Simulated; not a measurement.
# Bi2Cd2Cl2S4, PBE: a self-consistent calculation at fixed positions

Program: an electronic-structure code (development build), plane waves with its own PAW datasets. The cell is a known structure type with other elements put in, then strained and with its atoms displaced. It was generated, and needn't be a real material.

## Input

Lengths are in Å, energies in eV and positions fractional. Keys for the starting density, mixing and convergence are left out.

```yaml
crystal:
  lattice:
    - [-0.02153, 3.918742, 0.010191]
    - [6.398849, -1.994191, 0.000366]
    - [0.168134, -0.025302, -9.389667]
  atoms:
    - { symbol: Bi, position: [0.29345, 0.579758, 0.307451] }
    - { symbol: Bi, position: [0.735616, 0.417399, 0.677379] }
    - { symbol: Cd, position: [0.90694, 0.013773, 0.528426] }
    - { symbol: Cd, position: [0.99432, 0.985089, 0.970535] }
    - { symbol: Cl, position: [0.566749, 0.261707, 0.081159] }
    - { symbol: Cl, position: [0.394326, 0.790255, 0.921568] }
    - { symbol: S, position: [0.909611, 0.830205, 0.262582] }
    - { symbol: S, position: [0.033174, 0.141872, 0.76043] }
    - { symbol: S, position: [0.298641, 0.714878, 0.562729] }
    - { symbol: S, position: [0.628225, 0.282897, 0.471566] }
kpoints:
  mp_grid: { grid: [5, 3, 2], shift: [0.5, 0.0, 0.0] }
magnetization:
  spin_polarized: false
scf:
  occupations: { method: fermi_dirac }
  lower_state_search: "off"
hamiltonian:
  pseudopotentials: { kind: paw }
  xc: pbe
basis:
  ecutwfc: 420
```

## Result

- Free energy: -47071.9474 eV per cell, -4707.1947 eV per atom (its zero depends on the PAW datasets)
- Energy extrapolated to zero smearing: -47071.9473 eV per cell
- Valence electrons: 108
- k-points at the start of the run: 16
- Spin: not polarised

Electrons near each atom are the smooth valence density's integral over a sphere (radii in Å: Bi 1.40, Cd 1.40, Cl 1.28, S 1.32). The spheres may overlap, only waves up to 11 Å⁻¹ are summed, and the values aren't ionic charges.

| Atom | Electrons |
|---|---|
| Bi 1 | 12.74 |
| Bi 2 | 13.06 |
| Cd 3 | 18.85 |
| Cd 4 | 18.98 |
| Cl 5 | 6.18 |
| Cl 6 | 6.33 |
| S 7 | 5.34 |
| S 8 | 5.63 |
| S 9 | 5.37 |
| S 10 | 5.73 |

Long-wave Fourier components of the smooth valence density, as the integral over the cell of the density times exp(-iG·r), in electrons:

| h k l | d, Å | Re | Im |
|---|---|---|---|
| 0 0 1 | 9.390 | -10.0 | 7.41 |
| 0 1 0 | 6.387 | 18.4 | 0.12 |
| 0 1 1 | 5.323 | 21.0 | 11.2 |
| 0 1 -1 | 5.240 | 0.63 | -4.82 |
| 0 0 2 | 4.695 | 20.3 | -1.72 |
| 0 1 2 | 3.814 | 23.3 | 1.78 |
| 1 -1 0 | 3.758 | 16.6 | 7.01 |
| 0 1 -2 | 3.752 | 46.7 | -4.77 |
| 1 0 0 | 3.735 | 19.6 | 8.72 |
| 1 -1 -1 | 3.501 | -0.55 | -10.4 |
| 1 -1 1 | 3.477 | 11.8 | -7.78 |
| 1 0 1 | 3.470 | -11.2 | -1.60 |
| 1 0 -1 | 3.470 | 11.9 | -15.9 |
| 0 2 0 | 3.193 | 21.6 | 2.27 |

This state isn't known to be the ground state.
